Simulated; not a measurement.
# Li2Eu2Ga2S8, r2SCAN: a self-consistent calculation at fixed positions

Program: an electronic-structure code (development build), plane waves with its own PAW datasets. The cell is a known structure type with other elements put in, at an estimated volume. It was generated, and needn't be a real material.

## Input

Lengths are in Å, energies in eV and positions fractional. Keys for the starting density, mixing and convergence are left out.

```yaml
crystal:
  lattice:
    - [-10.245327, 0.0, 0.0]
    - [0.0, -5.052707, 3.149706]
    - [0.0, 5.052707, 3.149706]
  atoms:
    - { symbol: Li, position: [0.5, 0.608, 0.608] }
    - { symbol: Li, position: [0.0, 0.608, 0.608] }
    - { symbol: Eu, position: [0.5, 0.1139, 0.1139] }
    - { symbol: Eu, position: [0.0, 0.1139, 0.1139] }
    - { symbol: Ga, position: [0.25, 0.4124, 0.8548] }
    - { symbol: Ga, position: [0.75, 0.8548, 0.4124] }
    - { symbol: S, position: [0.75, 0.9205, 0.7949] }
    - { symbol: S, position: [0.25, 0.7949, 0.9205] }
    - { symbol: S, position: [0.25, 0.4136, 0.2176] }
    - { symbol: S, position: [0.75, 0.2176, 0.4136] }
    - { symbol: S, position: [0.5797, 0.6631, 0.2139] }
    - { symbol: S, position: [0.4203, 0.2139, 0.6631] }
    - { symbol: S, position: [0.9203, 0.6631, 0.2139] }
    - { symbol: S, position: [0.0797, 0.2139, 0.6631] }
kpoints:
  mp_grid: { grid: [2, 4, 4], shift: [0.5, 0.5, 0.5] }
magnetization:
  spin_polarized: false
scf:
  occupations: { method: fermi_dirac }
  lower_state_search: standard
hamiltonian:
  pseudopotentials: { kind: paw }
  xc: r2scan
basis:
  ecutwfc: 500
```

## Result

- Free energy: -32797.0059 eV per cell, -2342.6433 eV per atom (its zero depends on the PAW datasets)
- Energy extrapolated to zero smearing: -32796.8182 eV per cell
- Valence electrons: 114
- k-points at the start of the run: 16 (the crystal's symmetry wasn't imposed)
- Spin: not polarised

Electrons near each atom are the smooth valence density's integral over a sphere (radii in Å: Li 1.40, Eu 1.40, Ga 1.40, S 1.32). The spheres may overlap, only waves up to 11 Å⁻¹ are summed, and the values aren't ionic charges.

| Atom | Electrons |
|---|---|
| Li 1 | 2.42 |
| Li 2 | 2.42 |
| Eu 3 | 14.48 |
| Eu 4 | 14.48 |
| Ga 5 | 12.96 |
| Ga 6 | 12.95 |
| S 7 | 5.35 |
| S 8 | 5.35 |
| S 9 | 5.33 |
| S 10 | 5.33 |
| S 11 | 5.36 |
| S 12 | 5.36 |
| S 13 | 5.36 |
| S 14 | 5.36 |

Long-wave Fourier components of the smooth valence density, as its integral over the cell times exp(-iG·r), in electrons:

| h k l | d, Å | Re | Im |
|---|---|---|---|
| 0 0 1 | 5.346 | 13.6 | -13.2 |
| 0 1 0 | 5.346 | 13.6 | -13.2 |
| 2 0 0 | 5.123 | 0.17 | 0.00 |
| 0 1 -1 | 5.053 | 2.07 | 0.00 |
| 1 0 1 | 4.739 | 17.8 | -20.0 |
| 1 0 -1 | 4.739 | -17.8 | -20.0 |
| 1 1 0 | 4.739 | -17.8 | 20.0 |
| 1 -1 0 | 4.739 | 17.8 | 20.0 |
| 1 1 -1 | 4.532 | 8.13 | 0.00 |
| 1 -1 1 | 4.532 | -8.13 | 0.00 |
| 2 0 1 | 3.699 | 13.2 | -15.2 |
| 2 0 -1 | 3.699 | 13.2 | 15.2 |
| 2 1 0 | 3.699 | 13.2 | -15.2 |
| 2 -1 0 | 3.699 | 13.2 | 15.2 |

This state isn't known to be the ground state.
